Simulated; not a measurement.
# P4Nb4Zr4, LDA: a self-consistent calculation at fixed positions

Program: an electronic-structure code (development build), plane waves with its own PAW datasets. The cell is a known structure type with other elements put in, at an estimated volume. It was generated, and needn't be a real material.

## Input

Lengths are in Å, energies in eV and positions fractional. Keys for the starting density, mixing and convergence are left out.

```yaml
crystal:
  lattice:
    - [6.733647, 0.0, 0.0]
    - [0.0, 3.60855, 0.0]
    - [0.0, 0.0, 8.06569]
  atoms:
    - { symbol: P, position: [0.765, 0.25, 0.613] }
    - { symbol: P, position: [0.735, 0.75, 0.113] }
    - { symbol: P, position: [0.265, 0.25, 0.887] }
    - { symbol: P, position: [0.235, 0.75, 0.387] }
    - { symbol: Nb, position: [0.126, 0.25, 0.544] }
    - { symbol: Nb, position: [0.374, 0.75, 0.044] }
    - { symbol: Nb, position: [0.626, 0.25, 0.956] }
    - { symbol: Nb, position: [0.874, 0.75, 0.456] }
    - { symbol: Zr, position: [0.035, 0.25, 0.173] }
    - { symbol: Zr, position: [0.465, 0.75, 0.673] }
    - { symbol: Zr, position: [0.535, 0.25, 0.327] }
    - { symbol: Zr, position: [0.965, 0.75, 0.827] }
kpoints:
  mp_grid: { grid: [3, 5, 3], shift: [0.5, 0.5, 0.0] }
magnetization:
  spin_polarized: false
scf:
  occupations: { method: fermi_dirac }
  lower_state_search: "off"
hamiltonian:
  pseudopotentials: { kind: paw }
  xc: lda
basis:
  ecutwfc: 420
```

## Result

- Free energy: -36994.8324 eV per cell, -3082.9027 eV per atom (its zero depends on the PAW datasets)
- Energy extrapolated to zero smearing: -36994.7377 eV per cell
- Valence electrons: 120
- k-points at the start of the run: 12
- Spin: not polarised

Electrons near each atom are the smooth valence density's integral over a sphere (radii in Å: P 1.39, Nb 1.40, Zr 1.40). The spheres may overlap, only waves up to 11 Å⁻¹ are summed, and the values aren't ionic charges.

| Atom | Electrons |
|---|---|
| P 1 | 5.25 |
| P 2 | 5.25 |
| P 3 | 5.25 |
| P 4 | 5.25 |
| Nb 5 | 12.02 |
| Nb 6 | 12.02 |
| Nb 7 | 12.02 |
| Nb 8 | 12.02 |
| Zr 9 | 10.16 |
| Zr 10 | 10.16 |
| Zr 11 | 10.16 |
| Zr 12 | 10.16 |

Long-wave Fourier components of the smooth valence density, as its integral over the cell times exp(-iG·r), in electrons:

| h k l | d, Å | Re | Im |
|---|---|---|---|
| 1 0 1 | 5.169 | -12.1 | 0.00 |
| 1 0 -1 | 5.169 | -12.1 | 0.00 |
| 0 0 2 | 4.033 | 14.5 | 0.00 |
| 1 0 2 | 3.460 | -7.58 | 0.00 |
| 1 0 -2 | 3.460 | 7.58 | 0.00 |
| 2 0 0 | 3.367 | 15.3 | 0.00 |
| 0 1 1 | 3.294 | -9.43 | 0.00 |
| 0 1 -1 | 3.294 | 9.43 | 0.00 |
| 2 0 1 | 3.107 | -2.60 | 0.00 |
| 2 0 -1 | 3.107 | 2.60 | 0.00 |
| 1 1 1 | 2.959 | 10.9 | 0.00 |
| 1 1 -1 | 2.959 | 10.9 | 0.00 |
| 1 -1 1 | 2.959 | -10.9 | 0.00 |
| 1 -1 -1 | 2.959 | -10.9 | 0.00 |

This state isn't known to be the ground state.
